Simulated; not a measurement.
# Rh4S6, HSE06: a self-consistent calculation at fixed positions

Program: an electronic-structure code (development build), plane waves with its own PAW datasets. The cell is a known structure type with other elements put in, at an estimated volume. It was generated, and needn't be a real material.

## Input

Lengths are in Å, energies in eV and positions fractional. Keys for the starting density, mixing and convergence are left out.

```yaml
crystal:
  lattice:
    - [3.166399, 4.294935, 0.0]
    - [3.166399, -4.294935, 0.0]
    - [0.0, 0.0, -6.474894]
  atoms:
    - { symbol: Rh, position: [0.5732, 0.4268, 0.1629] }
    - { symbol: Rh, position: [0.4268, 0.5732, 0.6629] }
    - { symbol: S, position: [0.0663, 0.3873, 0.0] }
    - { symbol: S, position: [0.9337, 0.6127, 0.5] }
    - { symbol: S, position: [0.6127, 0.9337, 0.0] }
    - { symbol: S, position: [0.3873, 0.0663, 0.5] }
    - { symbol: S, position: [0.7941, 0.2059, 0.8423] }
    - { symbol: S, position: [0.2059, 0.7941, 0.3423] }
    - { symbol: Rh, position: [0.1057, 0.8943, 0.8855] }
    - { symbol: Rh, position: [0.8943, 0.1057, 0.3855] }
kpoints:
  mp_grid: { grid: [2, 2, 2], shift: [0, 0, 0] }
magnetization:
  spin_polarized: false
scf:
  occupations: { method: fermi_dirac, width: 0.15 }
hamiltonian:
  pseudopotentials: { kind: paw }
  xc: hse06
basis:
  ecutwfc: 420
```

## Result

The hybrid ran on the mesh above. Its free energy and density were then corrected to a 4×4×3 mesh, by adding the change that a PBE run showed between the two meshes.

- Free energy: -31021.9805 eV per cell, -3102.1981 eV per atom (its zero depends on the PAW datasets)
- Valence electrons: 104
- k-points at the start of the run: 6
- Spin: not polarised

Electrons near each atom are the smooth valence density's integral over a sphere (radii in Å: Rh 1.40, S 1.32). The spheres may overlap, only waves up to 11 Å⁻¹ are summed, and the values aren't ionic charges.

| Atom | Electrons |
|---|---|
| Rh 1 | 15.90 |
| Rh 2 | 15.90 |
| S 3 | 5.73 |
| S 4 | 5.73 |
| S 5 | 5.73 |
| S 6 | 5.73 |
| S 7 | 6.32 |
| S 8 | 6.32 |
| Rh 9 | 15.95 |
| Rh 10 | 15.95 |

Long-wave Fourier components of the smooth valence density, as its integral over the cell times exp(-iG·r), in electrons:

| h k l | d, Å | Re | Im |
|---|---|---|---|
| 0 1 0 | 5.097 | 0.66 | 0.00 |
| 1 0 0 | 5.097 | 0.66 | 0.00 |
| 1 -1 0 | 4.295 | 9.38 | 0.00 |
| 0 1 1 | 4.005 | -14.6 | 0.39 |
| 0 1 -1 | 4.005 | 14.6 | 0.39 |
| 1 0 1 | 4.005 | 14.6 | -0.39 |
| 1 0 -1 | 4.005 | -14.6 | -0.39 |
| 1 -1 1 | 3.579 | -3.83 | -14.4 |
| 1 -1 -1 | 3.579 | 3.83 | -14.4 |
| 0 0 2 | 3.237 | 1.67 | 7.48 |
| 1 1 0 | 3.166 | 39.7 | 0.00 |
| 0 1 2 | 2.733 | 10.4 | 32.2 |
| 0 1 -2 | 2.733 | 10.4 | -32.2 |
| 1 0 2 | 2.733 | 10.4 | 32.2 |

This state isn't known to be the ground state.
